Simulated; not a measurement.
# V2Se2Ge2, BLYP with spin-orbit coupling: a self-consistent calculation at fixed positions

Program: an electronic-structure code (development build), plane waves with its own PAW datasets. The cell is a known structure type with other elements put in, then strained and with its atoms displaced. It was generated, and needn't be a real material.

## Input

Lengths are in Å, energies in eV and positions fractional. Keys for the starting density, mixing and convergence are left out.

```yaml
crystal:
  lattice:
    - [3.733781, -1.7e-05, -0.001088]
    - [-1.7e-05, 3.732914, -0.000631]
    - [-0.002428, -0.001408, 8.33523]
  atoms:
    - { symbol: V, position: [0.966741, 0.473165, 0.283011], spin: 2, spin_axis: [1.0, 0.0, -0.00029] }
    - { symbol: V, position: [0.480587, 0.011899, 0.744785], spin: 2, spin_axis: [1.0, 0.0, -0.00029] }
    - { symbol: Se, position: [0.941688, 0.463441, 0.629252] }
    - { symbol: Se, position: [0.555304, 0.078297, 0.368597] }
    - { symbol: Ge, position: [0.025568, 0.985237, 0.003784] }
    - { symbol: Ge, position: [0.46383, 0.590116, 0.013269] }
kpoints:
  mp_grid: { grid: [5, 5, 2], shift: [0.0, 0.0, 0.5] }
magnetization:
  noncollinear: true
  spin_orbit: true
scf:
  occupations: { method: fermi_dirac }
hamiltonian:
  pseudopotentials: { kind: paw_fr }
  xc: blyp
basis:
  ecutwfc: 420
```

## Result

- Free energy: -25408.7062 eV per cell, -4234.7844 eV per atom (its zero depends on the PAW datasets)
- Energy extrapolated to zero smearing: -25408.6114 eV per cell
- Valence electrons: 86
- k-points at the start of the run: 50
- Spin: spinor wavefunctions
- Total spin moment of the cell: about (0.6, 0.4, 2.9) μB

Electrons near each atom are the smooth valence density's integral over a sphere (radii in Å: V 1.40, Se 1.40, Ge 1.40). The spheres may overlap, only waves up to 11 Å⁻¹ are summed, and the values aren't ionic charges. The spin moments are the program's own, under a smooth weight round each atom that overlaps its neighbours', so an atom can show some of a neighbour's spin and they needn't add up to the total.

| Atom | Electrons | Spin moment (x, y, z), μB |
|---|---|---|
| V 1 | 12.02 | 0.20, 0.08, 1.44 |
| V 2 | 11.81 | 0.38, 0.32, 1.43 |
| Se 3 | 15.04 | -0.02, -0.01, -0.08 |
| Se 4 | 15.16 | -0.01, -0.01, -0.05 |
| Ge 5 | 13.19 | -0.02, -0.01, -0.08 |
| Ge 6 | 13.19 | -0.02, -0.01, -0.08 |

Long-wave Fourier components of the smooth valence density, as its integral over the cell times exp(-iG·r), in electrons:

| h k l | d, Å | Re | Im |
|---|---|---|---|
| 0 0 1 | 8.335 | 2.82 | -1.29 |
| 0 0 2 | 4.168 | 1.46 | 0.97 |
| 1 0 0 | 3.734 | -0.08 | 5.32 |
| 0 1 0 | 3.733 | 0.61 | -4.21 |
| 1 0 -1 | 3.408 | -4.07 | -9.03 |
| 0 1 -1 | 3.407 | 6.53 | 10.2 |
| 1 0 1 | 3.407 | 1.21 | -10.9 |
| 0 1 1 | 3.406 | 1.48 | 14.8 |
| 1 0 -2 | 2.782 | 2.21 | 10.1 |
| 0 1 -2 | 2.781 | -3.31 | -8.29 |
| 1 0 2 | 2.780 | 0.28 | -19.4 |
| 0 1 2 | 2.780 | 4.50 | 24.6 |
| 0 0 3 | 2.778 | 39.5 | -4.03 |
| 1 -1 0 | 2.640 | -19.7 | -0.42 |

This state isn't known to be the ground state.
